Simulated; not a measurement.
# PIr2, PBEsol with spin-orbit coupling: a self-consistent calculation at fixed positions

Program: an electronic-structure code (development build), plane waves with its own PAW datasets. The cell matches entry 1539075 of the Crystallography Open Database, at 1.008 times its volume per atom.

## Input

Lengths are in Å, energies in eV and positions fractional. Keys for the starting density, mixing and convergence are left out.

```yaml
crystal:
  lattice:
    - [0.0, 2.779046, 2.779046]
    - [2.779046, 0.0, 2.779046]
    - [2.779046, 2.779046, 0.0]
  atoms:
    - { symbol: P, position: [0.0, 0.0, 0.0] }
    - { symbol: Ir, position: [0.25, 0.25, 0.25] }
    - { symbol: Ir, position: [0.75, 0.75, 0.75] }
kpoints:
  mp_grid: { grid: [6, 6, 6], shift: [0.0, 0.0, 0.0] }
magnetization:
  noncollinear: true
  spin_orbit: true
scf:
  occupations: { method: fermi_dirac, width: 0.05 }
hamiltonian:
  pseudopotentials: { kind: paw_fr }
  xc: pbesol
basis:
  ecutwfc: 420
```

## Result

- Free energy: -24401.7946 eV per cell, -8133.9315 eV per atom (its zero depends on the PAW datasets)
- Energy extrapolated to zero smearing: -24401.7890 eV per cell
- Valence electrons: 39
- k-points at the start of the run: 16
- Spin: spinor wavefunctions, with every site's spin moment under 0.01 μB

Electrons near each atom are the smooth valence density's integral over a sphere (radii in Å: P 1.39, Ir 1.40). The spheres may overlap, only waves up to 11 Å⁻¹ are summed, and the values aren't ionic charges.

| Atom | Electrons |
|---|---|
| P 1 | 5.71 |
| Ir 2 | 16.33 |
| Ir 3 | 16.33 |

Long-wave Fourier components of the smooth valence density, as its integral over the cell times exp(-iG·r), in electrons:

| h k l | d, Å | Re | Im |
|---|---|---|---|
| 0 0 1 | 3.209 | 1.95 | 0.00 |
| 0 1 0 | 3.209 | 1.95 | 0.00 |
| 1 0 0 | 3.209 | 1.95 | 0.00 |
| 1 1 1 | 3.209 | 1.95 | 0.00 |
| 0 1 1 | 2.779 | -16.9 | 0.00 |
| 1 0 1 | 2.779 | -16.9 | 0.00 |
| 1 1 0 | 2.779 | -16.9 | 0.00 |
| 1 2 1 | 1.965 | 11.2 | 0.00 |
| 2 1 1 | 1.965 | 11.2 | 0.00 |
| 0 1 -1 | 1.965 | 11.2 | 0.00 |
| 1 0 -1 | 1.965 | 11.2 | 0.00 |
| 1 1 2 | 1.965 | 11.2 | 0.00 |
| 1 -1 0 | 1.965 | 11.2 | 0.00 |
| 0 1 2 | 1.676 | -0.18 | 0.00 |

This state isn't known to be the ground state.
